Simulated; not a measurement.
# Li3Zn3P3, PBE: a self-consistent calculation at fixed positions

Program: an electronic-structure code (development build), plane waves with its own PAW datasets. The cell is a slab in vacuum. It was generated, and needn't be a real material.

## Input

Lengths are in Å, energies in eV and positions fractional. Keys for the starting density, mixing and convergence are left out.

```yaml
crystal:
  lattice:
    - [4.081718, 0.0, 0.0]
    - [2.000931, 3.588473, 0.0]
    - [0.0, 0.0, 27.23734031]
  atoms:
    - { symbol: Li, position: [0.856661, 0.821801, 0.34766342] }
    - { symbol: Li, position: [0.198232, 0.150804, 0.47607945] }
    - { symbol: Li, position: [0.499411, 0.483476, 0.59878178] }
    - { symbol: Zn, position: [0.518483, 0.498186, 0.40825376] }
    - { symbol: Zn, position: [0.818543, 0.82375, 0.53942949] }
    - { symbol: Zn, position: [0.154348, 0.152248, 0.65233658] }
    - { symbol: P, position: [0.115465, 0.193449, 0.38076326] }
    - { symbol: P, position: [0.505669, 0.492197, 0.50232504] }
    - { symbol: P, position: [0.841556, 0.78196, 0.6295916] }
kpoints:
  mp_grid: { grid: [5, 5, 1], shift: [0.5, 0.0, 0.0] }
magnetization:
  spin_polarized: false
scf:
  occupations: { method: fermi_dirac }
hamiltonian:
  pseudopotentials: { kind: paw }
  xc: pbe
basis:
  ecutwfc: 420
```

## Result

- Free energy: -12841.7932 eV per cell, -1426.8659 eV per atom (its zero depends on the PAW datasets)
- Energy extrapolated to zero smearing: -12841.7838 eV per cell
- Valence electrons: 60
- k-points at the start of the run: 13
- Spin: not polarised

Electrons near each atom are the smooth valence density's integral over a sphere (radii in Å: Li 1.40, Zn 1.40, P 1.39). The spheres may overlap, only waves up to 11 Å⁻¹ are summed, and the values aren't ionic charges.

| Atom | Electrons |
|---|---|
| Li 1 | 2.70 |
| Li 2 | 2.92 |
| Li 3 | 2.92 |
| Zn 4 | 11.32 |
| Zn 5 | 11.24 |
| Zn 6 | 11.20 |
| P 7 | 4.58 |
| P 8 | 4.55 |
| P 9 | 4.60 |

Long-wave Fourier components of the smooth valence density, as its integral over the cell times exp(-iG·r), in electrons:

| h k l | d, Å | Re | Im |
|---|---|---|---|
| 0 0 1 | 27.237 | -47.5 | 5.31 |
| 0 0 2 | 13.619 | 18.8 | -5.13 |
| 0 0 3 | 9.079 | 7.11 | -0.30 |
| 0 0 4 | 6.809 | -16.0 | 5.01 |
| 0 0 5 | 5.447 | 8.11 | -2.88 |
| 0 0 6 | 4.540 | 4.54 | -6.51 |
| 0 0 7 | 3.891 | -10.1 | 17.2 |
| 0 1 0 | 3.588 | -0.95 | 0.49 |
| 1 0 0 | 3.565 | 0.54 | 1.95 |
| 0 1 1 | 3.558 | 4.04 | 5.33 |
| 0 1 -1 | 3.558 | 0.31 | -10.5 |
| 1 0 1 | 3.535 | 4.31 | 3.53 |
| 1 0 -1 | 3.535 | -1.57 | -11.3 |
| 1 1 0 | 3.531 | 0.00 | -2.61 |

This state isn't known to be the ground state.
